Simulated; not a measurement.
# Mo2C3Er2, PBE: a self-consistent calculation at fixed positions

Program: an electronic-structure code (development build), plane waves with its own PAW datasets. The cell is a slab in vacuum. It was generated, and needn't be a real material.

## Input

Lengths are in Å, energies in eV and positions fractional. Keys for the starting density, mixing and convergence are left out.

```yaml
crystal:
  lattice:
    - [5.691549, 0.0, 0.0]
    - [2.124483, -5.68149, 0.0]
    - [0.0, 0.0, 15.642347]
  atoms:
    - { symbol: Mo, position: [0.73376, 0.154655, 0.167785] }
    - { symbol: Mo, position: [0.352201, 0.62699, 0.104701] }
    - { symbol: C, position: [0.049157, 0.89047, 0.138497] }
    - { symbol: Er, position: [0.839357, 0.741544, 0.009224] }
    - { symbol: Er, position: [0.194601, 0.162003, 0.060688] }
    - { symbol: C, position: [0.761423, 0.43746, 0.090629] }
    - { symbol: C, position: [0.321263, 0.33981, 0.187848] }
kpoints:
  mp_grid: { grid: [4, 3, 1], shift: [0.0, 0.0, 0.0] }
magnetization:
  spin_polarized: false
scf:
  occupations: { method: fermi_dirac }
  lower_state_search: "off"
hamiltonian:
  pseudopotentials: { kind: paw }
  xc: pbe
basis:
  ecutwfc: 420
```

## Result

- Free energy: -34828.0212 eV per cell, -4975.4316 eV per atom (its zero depends on the PAW datasets)
- Energy extrapolated to zero smearing: -34827.3972 eV per cell
- Valence electrons: 84
- k-points at the start of the run: 7
- Spin: not polarised

Electrons near each atom are the smooth valence density's integral over a sphere (radii in Å: Mo 1.40, C 1.06, Er 1.40). The spheres may overlap, only waves up to 11 Å⁻¹ are summed, and the values aren't ionic charges.

| Atom | Electrons |
|---|---|
| Mo 1 | 12.62 |
| Mo 2 | 12.67 |
| C 3 | 3.85 |
| Er 4 | 19.99 |
| Er 5 | 20.06 |
| C 6 | 3.59 |
| C 7 | 3.38 |

Long-wave Fourier components of the smooth valence density, as its integral over the cell times exp(-iG·r), in electrons:

| h k l | d, Å | Re | Im |
|---|---|---|---|
| 0 0 1 | 15.642 | 66.3 | -38.4 |
| 0 0 2 | 7.821 | 29.9 | -49.5 |
| 0 1 0 | 5.681 | 4.75 | -0.46 |
| 0 1 1 | 5.340 | -6.39 | 2.02 |
| 0 1 -1 | 5.340 | 12.9 | 7.74 |
| 1 0 0 | 5.331 | 10.4 | -0.57 |
| 0 0 3 | 5.214 | 3.99 | -34.5 |
| 1 0 1 | 5.046 | 8.26 | -0.38 |
| 1 0 -1 | 5.046 | 14.8 | -1.85 |
| 1 1 0 | 4.820 | -5.69 | 3.83 |
| 1 1 1 | 4.606 | -7.50 | -10.0 |
| 1 1 -1 | 4.606 | -15.0 | 8.87 |
| 0 1 2 | 4.597 | -9.15 | 11.1 |
| 0 1 -2 | 4.597 | 10.1 | 17.2 |

This state isn't known to be the ground state.
